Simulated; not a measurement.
# Sr4N4Zn2, PBE: a self-consistent calculation at fixed positions

Program: an electronic-structure code (development build), plane waves with its own PAW datasets. The cell is a known structure type with other elements put in, at an estimated volume. It was generated, and needn't be a real material.

## Input

Lengths are in Å, energies in eV and positions fractional. Keys for the starting density, mixing and convergence are left out.

```yaml
crystal:
  lattice:
    - [0.0, 0.0, 5.889646]
    - [5.980026, -3.043073, 2.944823]
    - [5.980026, 3.043073, -2.944823]
  atoms:
    - { symbol: Sr, position: [0.29777, 0.06494, 0.66048] }
    - { symbol: Sr, position: [0.70223, 0.93506, 0.33952] }
    - { symbol: Sr, position: [0.20223, 0.66048, 0.06494] }
    - { symbol: Sr, position: [0.79777, 0.33952, 0.93506] }
    - { symbol: "N", position: [0.29336, 0.81765, 0.40437] }
    - { symbol: "N", position: [0.70664, 0.18235, 0.59563] }
    - { symbol: "N", position: [0.20664, 0.40437, 0.81765] }
    - { symbol: "N", position: [0.79336, 0.59563, 0.18235] }
    - { symbol: Zn, position: [0.25, 0.5, 0.5] }
    - { symbol: Zn, position: [0.75, 0.5, 0.5] }
kpoints:
  mp_grid: { grid: [4, 4, 4], shift: [0.0, 0.5, 0.5] }
magnetization:
  spin_polarized: false
scf:
  occupations: { method: fermi_dirac, width: 0.0179 }
  lower_state_search: "off"
hamiltonian:
  pseudopotentials: { kind: paw }
  xc: pbe
basis:
  ecutwfc: 420
```

## Result

- Free energy: -22351.7584 eV per cell, -2235.1758 eV per atom (its zero depends on the PAW datasets)
- Energy extrapolated to zero smearing: -22351.7584 eV per cell
- Valence electrons: 84
- k-points at the start of the run: 17
- Spin: not polarised

Electrons near each atom are the smooth valence density's integral over a sphere (radii in Å: Sr 1.40, N 1.02, Zn 1.40). The spheres may overlap, only waves up to 11 Å⁻¹ are summed, and the values aren't ionic charges.

| Atom | Electrons |
|---|---|
| Sr 1 | 8.01 |
| Sr 2 | 8.01 |
| Sr 3 | 8.01 |
| Sr 4 | 8.01 |
| N 5 | 4.50 |
| N 6 | 4.50 |
| N 7 | 4.50 |
| N 8 | 4.50 |
| Zn 9 | 11.27 |
| Zn 10 | 11.27 |

Long-wave Fourier components of the smooth valence density, as the integral over the cell of the density times exp(-iG·r), in electrons:

| h k l | d, Å | Re | Im |
|---|---|---|---|
| 0 1 1 | 5.980 | 20.1 | 0.00 |
| 0 0 1 | 5.424 | -19.2 | 0.00 |
| 0 1 0 | 5.424 | -19.2 | 0.00 |
| 1 0 -2 | 3.455 | 5.56 | 0.00 |
| 1 1 1 | 3.455 | 5.56 | 0.00 |
| 1 2 0 | 3.455 | -5.56 | 0.00 |
| 1 -1 -1 | 3.455 | -5.56 | 0.00 |
| 0 1 2 | 3.335 | -20.7 | 0.00 |
| 0 2 1 | 3.335 | -20.7 | 0.00 |
| 0 1 -1 | 3.043 | -10.7 | 0.00 |
| 0 2 2 | 2.990 | -13.8 | 0.00 |
| 2 1 -1 | 2.945 | 15.3 | 0.00 |
| 0 0 2 | 2.712 | 16.0 | 0.00 |
| 0 2 0 | 2.712 | 16.0 | 0.00 |

This state isn't known to be the ground state.
